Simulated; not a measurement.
# LiMg2OsO6, CAM-B3LYP: a self-consistent calculation at fixed positions

Program: an electronic-structure code (development build), plane waves with its own PAW datasets. The cell is a known structure type with other elements put in, at an estimated volume. It was generated, and needn't be a real material.

## Input

Lengths are in Å, energies in eV and positions fractional. Keys for the starting density, mixing and convergence are left out.

```yaml
crystal:
  lattice:
    - [0.0, 3.586465, 3.586465]
    - [3.586465, 0.0, 3.586465]
    - [3.586465, 3.586465, 0.0]
  atoms:
    - { symbol: Li, position: [0.5, 0.5, 0.5] }
    - { symbol: Mg, position: [0.25, 0.25, 0.25] }
    - { symbol: Mg, position: [0.75, 0.75, 0.75] }
    - { symbol: Os, position: [0.0, 0.0, 0.0] }
    - { symbol: O, position: [0.767, 0.233, 0.233] }
    - { symbol: O, position: [0.233, 0.767, 0.233] }
    - { symbol: O, position: [0.233, 0.767, 0.767] }
    - { symbol: O, position: [0.767, 0.233, 0.767] }
    - { symbol: O, position: [0.233, 0.233, 0.767] }
    - { symbol: O, position: [0.767, 0.767, 0.233] }
kpoints:
  mp_grid: { grid: [3, 3, 3], shift: [0, 0, 0] }
magnetization:
  spin_polarized: false
scf:
  occupations: { method: cold, width: 0.1538 }
hamiltonian:
  pseudopotentials: { kind: paw }
  xc: cam_b3lyp
total_charge: 1
basis:
  ecutwfc: 420
```

## Result

The hybrid ran on the mesh above. Its free energy and density were then corrected to a 4×4×4 mesh, by adding the change that a BLYP run showed between the two meshes.

- Free energy: -18890.1438 eV per cell, -1889.0144 eV per atom (its zero depends on the PAW datasets)
- Valence electrons: 74
- k-points at the start of the run: 4
- Spin: not polarised

Electrons near each atom are the smooth valence density's integral over a sphere (radii in Å: Li 1.40, Mg 1.40, Os 1.40, O 0.95). The spheres may overlap, only waves up to 11 Å⁻¹ are summed, and the values aren't ionic charges.

| Atom | Electrons |
|---|---|
| Li 1 | 4.66 |
| Mg 2 | 8.52 |
| Mg 3 | 8.52 |
| Os 4 | 19.62 |
| O 5 | 6.02 |
| O 6 | 6.02 |
| O 7 | 6.02 |
| O 8 | 6.02 |
| O 9 | 6.02 |
| O 10 | 6.02 |

Long-wave Fourier components of the smooth valence density, as its integral over the cell times exp(-iG·r), in electrons:

| h k l | d, Å | Re | Im |
|---|---|---|---|
| 0 0 1 | 4.141 | 12.1 | 0.00 |
| 0 1 0 | 4.141 | 12.1 | 0.00 |
| 1 0 0 | 4.141 | 12.1 | 0.00 |
| 1 1 1 | 4.141 | 12.1 | 0.00 |
| 0 1 1 | 3.587 | 7.45 | 0.00 |
| 1 0 1 | 3.587 | 7.45 | 0.00 |
| 1 1 0 | 3.587 | 7.45 | 0.00 |
| 0 1 -1 | 2.536 | 14.2 | 0.00 |
| 1 0 -1 | 2.536 | 14.2 | 0.00 |
| 1 1 2 | 2.536 | 14.2 | 0.00 |
| 1 2 1 | 2.536 | 14.2 | 0.00 |
| 1 -1 0 | 2.536 | 14.2 | 0.00 |
| 2 1 1 | 2.536 | 14.2 | 0.00 |
| 0 1 2 | 2.163 | 3.42 | 0.00 |

This state isn't known to be the ground state.
